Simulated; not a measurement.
# Se7KBr2In, a composed functional: a self-consistent calculation at fixed positions

Program: an electronic-structure code (development build), plane waves with its own PAW datasets. The cell is a known structure type with other elements put in, then strained and with its atoms displaced. It was generated, and needn't be a real material.

## Input

Lengths are in Å, energies in eV and positions fractional. Keys for the starting density, mixing and convergence are left out.

```yaml
crystal:
  lattice:
    - [4.705905, 5.36254, 0.001611]
    - [4.702805, -5.359819, -0.00117]
    - [1.050872, -0.001437, -6.710758]
  atoms:
    - { symbol: Se, position: [0.709641, 0.641018, 0.28776] }
    - { symbol: Se, position: [0.366574, 0.304363, 0.72024] }
    - { symbol: Se, position: [0.886838, 0.512592, 0.821112] }
    - { symbol: Se, position: [0.477703, 0.092709, 0.173011] }
    - { symbol: K, position: [0.897772, 0.062679, 0.499981] }
    - { symbol: Br, position: [0.970977, 0.640314, 0.09956] }
    - { symbol: Br, position: [0.389078, 0.993177, 0.93092] }
    - { symbol: In, position: [0.510664, 0.461086, 0.956887] }
    - { symbol: Se, position: [0.045578, 0.976147, 0.032004] }
    - { symbol: Se, position: [0.179247, 0.537162, 0.243479] }
    - { symbol: Se, position: [0.467871, 0.819498, 0.748629] }
kpoints:
  mp_grid: { grid: [3, 3, 3], shift: [0.0, 0.0, 0.5] }
magnetization:
  spin_polarized: false
scf:
  occupations: { method: fermi_dirac }
  lower_state_search: "off"
hamiltonian:
  pseudopotentials: { kind: paw }
  xc: { exchange: { rpbe: 0.28, b88: 0.72 }, correlation: lyp }
basis:
  ecutwfc: 420
```

## Result

- Free energy: -51078.3051 eV per cell, -4643.4823 eV per atom (its zero depends on the PAW datasets)
- Energy extrapolated to zero smearing: -51078.1809 eV per cell
- Valence electrons: 148
- k-points at the start of the run: 14
- Spin: not polarised

Electrons near each atom are the smooth valence density's integral over a sphere (radii in Å: Se 1.40, K 1.40, Br 1.40, In 1.40). The spheres may overlap, only waves up to 11 Å⁻¹ are summed, and the values aren't ionic charges.

| Atom | Electrons |
|---|---|
| Se 1 | 15.13 |
| Se 2 | 15.15 |
| Se 3 | 15.07 |
| Se 4 | 15.43 |
| K 5 | 7.77 |
| Br 6 | 6.93 |
| Br 7 | 7.34 |
| In 8 | 11.54 |
| Se 9 | 15.08 |
| Se 10 | 15.32 |
| Se 11 | 15.52 |

Long-wave Fourier components of the smooth valence density, as its integral over the cell times exp(-iG·r), in electrons:

| h k l | d, Å | Re | Im |
|---|---|---|---|
| 1 0 0 | 7.026 | -14.9 | -6.82 |
| 0 1 0 | 7.021 | -12.1 | 8.41 |
| 0 0 1 | 6.711 | 34.8 | -0.29 |
| 1 -1 0 | 5.361 | 8.21 | -18.8 |
| 0 1 1 | 5.163 | 10.5 | 1.21 |
| 1 0 1 | 5.163 | 3.46 | -21.6 |
| 1 1 0 | 4.648 | -20.6 | 0.37 |
| 1 0 -1 | 4.593 | -5.04 | 5.04 |
| 0 1 -1 | 4.590 | -7.95 | 3.34 |
| 1 -1 -1 | 4.190 | 0.00 | -25.2 |
| 1 -1 1 | 4.188 | -2.67 | -23.1 |
| 1 1 1 | 4.132 | 20.3 | 0.50 |
| 1 1 -1 | 3.571 | -12.8 | -3.92 |
| 2 0 0 | 3.513 | 28.6 | 19.0 |

This state isn't known to be the ground state.
